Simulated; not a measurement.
# O6Ge2V2, a composed functional: a self-consistent calculation at fixed positions

Program: an electronic-structure code (development build), plane waves with its own PAW datasets. The cell is a known structure type with other elements put in, at an estimated volume. It was generated, and needn't be a real material.

## Input

Lengths are in Å, energies in eV and positions fractional. Keys for the starting density, mixing and convergence are left out.

```yaml
crystal:
  lattice:
    - [4.86100476, 0.0, 0.0]
    - [0.0, 8.6080293, 0.0]
    - [0.0, 0.0, 2.96723789]
  atoms:
    - { symbol: O, position: [0.807, 0.153, 0.5] }
    - { symbol: O, position: [0.193, 0.653, 0.5] }
    - { symbol: O, position: [0.302, 0.0, 0.0] }
    - { symbol: O, position: [0.698, 0.5, 0.0] }
    - { symbol: Ge, position: [0.08, 0.0, 0.5] }
    - { symbol: Ge, position: [0.92, 0.5, 0.5] }
    - { symbol: V, position: [0.5, 0.25, 0.0] }
    - { symbol: V, position: [0.5, 0.75, 0.0] }
    - { symbol: O, position: [0.807, 0.847, 0.5] }
    - { symbol: O, position: [0.193, 0.347, 0.5] }
kpoints:
  mp_grid: { grid: [4, 2, 6], shift: [0.5, 0.5, 0.0] }
magnetization:
  spin_polarized: false
scf:
  occupations: { method: fermi_dirac }
  lower_state_search: "off"
hamiltonian:
  pseudopotentials: { kind: paw }
  xc: { exchange: { rpbe: 0.31, b88: 0.69 }, correlation: pbesol }
basis:
  ecutwfc: 420
```

## Result

- Free energy: -17879.3011 eV per cell, -1787.9301 eV per atom (its zero depends on the PAW datasets)
- Energy extrapolated to zero smearing: -17879.1108 eV per cell
- Valence electrons: 90
- k-points at the start of the run: 8
- Spin: not polarised

Electrons near each atom are the smooth valence density's integral over a sphere (radii in Å: O 0.95, Ge 1.40, V 1.40). The spheres may overlap, only waves up to 11 Å⁻¹ are summed, and the values aren't ionic charges.

| Atom | Electrons |
|---|---|
| O 1 | 5.60 |
| O 2 | 5.60 |
| O 3 | 5.74 |
| O 4 | 5.74 |
| Ge 5 | 14.04 |
| Ge 6 | 14.04 |
| V 7 | 11.75 |
| V 8 | 11.75 |
| O 9 | 5.60 |
| O 10 | 5.60 |

Long-wave Fourier components of the smooth valence density, as its integral over the cell times exp(-iG·r), in electrons:

| h k l | d, Å | Re | Im |
|---|---|---|---|
| 1 0 0 | 4.861 | 3.41 | 0.00 |
| 0 2 0 | 4.304 | 5.16 | 0.00 |
| 1 1 0 | 4.233 | 0.00 | -9.05 |
| 1 -1 0 | 4.233 | 0.00 | -9.05 |
| 1 2 0 | 3.222 | 29.2 | 0.00 |
| 1 -2 0 | 3.222 | 29.2 | 0.00 |
| 0 0 1 | 2.967 | -11.6 | 0.00 |
| 1 0 1 | 2.533 | -37.6 | 0.00 |
| 1 0 -1 | 2.533 | -37.6 | 0.00 |
| 1 3 0 | 2.471 | 0.00 | -29.4 |
| 1 -3 0 | 2.471 | 0.00 | -29.4 |
| 0 2 1 | 2.443 | -18.1 | 0.00 |
| 0 2 -1 | 2.443 | -18.1 | 0.00 |
| 2 0 0 | 2.430 | 5.64 | 0.00 |

This state isn't known to be the ground state.
